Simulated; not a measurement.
# NaSe2Si2, r2SCAN: a self-consistent calculation at fixed positions

Program: an electronic-structure code (development build), plane waves with its own PAW datasets. The cell is a known structure type with other elements put in, at an estimated volume. It was generated, and needn't be a real material.

## Input

Lengths are in Å, energies in eV and positions fractional. Keys for the starting density, mixing and convergence are left out.

```yaml
crystal:
  lattice:
    - [0.0, 4.329322, 0.0]
    - [4.329322, 0.0, 0.0]
    - [2.164661, 2.164661, -5.458933]
  atoms:
    - { symbol: Na, position: [0.0, 0.0, 0.0] }
    - { symbol: Se, position: [0.75, 0.25, 0.5] }
    - { symbol: Se, position: [0.25, 0.75, 0.5] }
    - { symbol: Si, position: [0.378, 0.378, 0.244] }
    - { symbol: Si, position: [0.622, 0.622, 0.756] }
kpoints:
  mp_grid: { grid: [5, 5, 4], shift: [0.5, 0.5, 0.0] }
magnetization:
  spin_polarized: false
scf:
  occupations: { method: fermi_dirac }
  lower_state_search: "off"
hamiltonian:
  pseudopotentials: { kind: paw }
  xc: r2scan
basis:
  ecutwfc: 500
```

## Result

- Free energy: -13721.2795 eV per cell, -2744.2559 eV per atom (its zero depends on the PAW datasets)
- Energy extrapolated to zero smearing: -13721.2471 eV per cell
- Valence electrons: 49
- k-points at the start of the run: 33
- Spin: not polarised

Electrons near each atom are the smooth valence density's integral over a sphere (radii in Å: Na 1.40, Se 1.40, Si 1.40). The spheres may overlap, only waves up to 11 Å⁻¹ are summed, and the values aren't ionic charges.

| Atom | Electrons |
|---|---|
| Na 1 | 8.21 |
| Se 2 | 15.16 |
| Se 3 | 15.16 |
| Si 4 | 3.19 |
| Si 5 | 3.19 |

Long-wave Fourier components of the smooth valence density, as its integral over the cell times exp(-iG·r), in electrons:

| h k l | d, Å | Re | Im |
|---|---|---|---|
| 0 0 1 | 5.459 | -19.9 | 0.00 |
| 0 1 0 | 4.024 | 4.53 | 0.00 |
| 0 1 1 | 4.024 | 4.53 | 0.00 |
| 1 0 0 | 4.024 | 4.53 | 0.00 |
| 1 0 1 | 4.024 | 4.53 | 0.00 |
| 1 1 1 | 3.061 | -13.3 | 0.00 |
| 1 -1 0 | 3.061 | -13.3 | 0.00 |
| 0 1 2 | 2.786 | 7.45 | 0.00 |
| 0 1 -1 | 2.786 | 7.44 | 0.00 |
| 1 0 2 | 2.786 | 7.45 | 0.00 |
| 1 0 -1 | 2.786 | 7.44 | 0.00 |
| 0 0 2 | 2.729 | 25.3 | 0.00 |
| 1 1 0 | 2.670 | 26.5 | 0.00 |
| 1 1 2 | 2.670 | 26.5 | 0.00 |

This state isn't known to be the ground state.
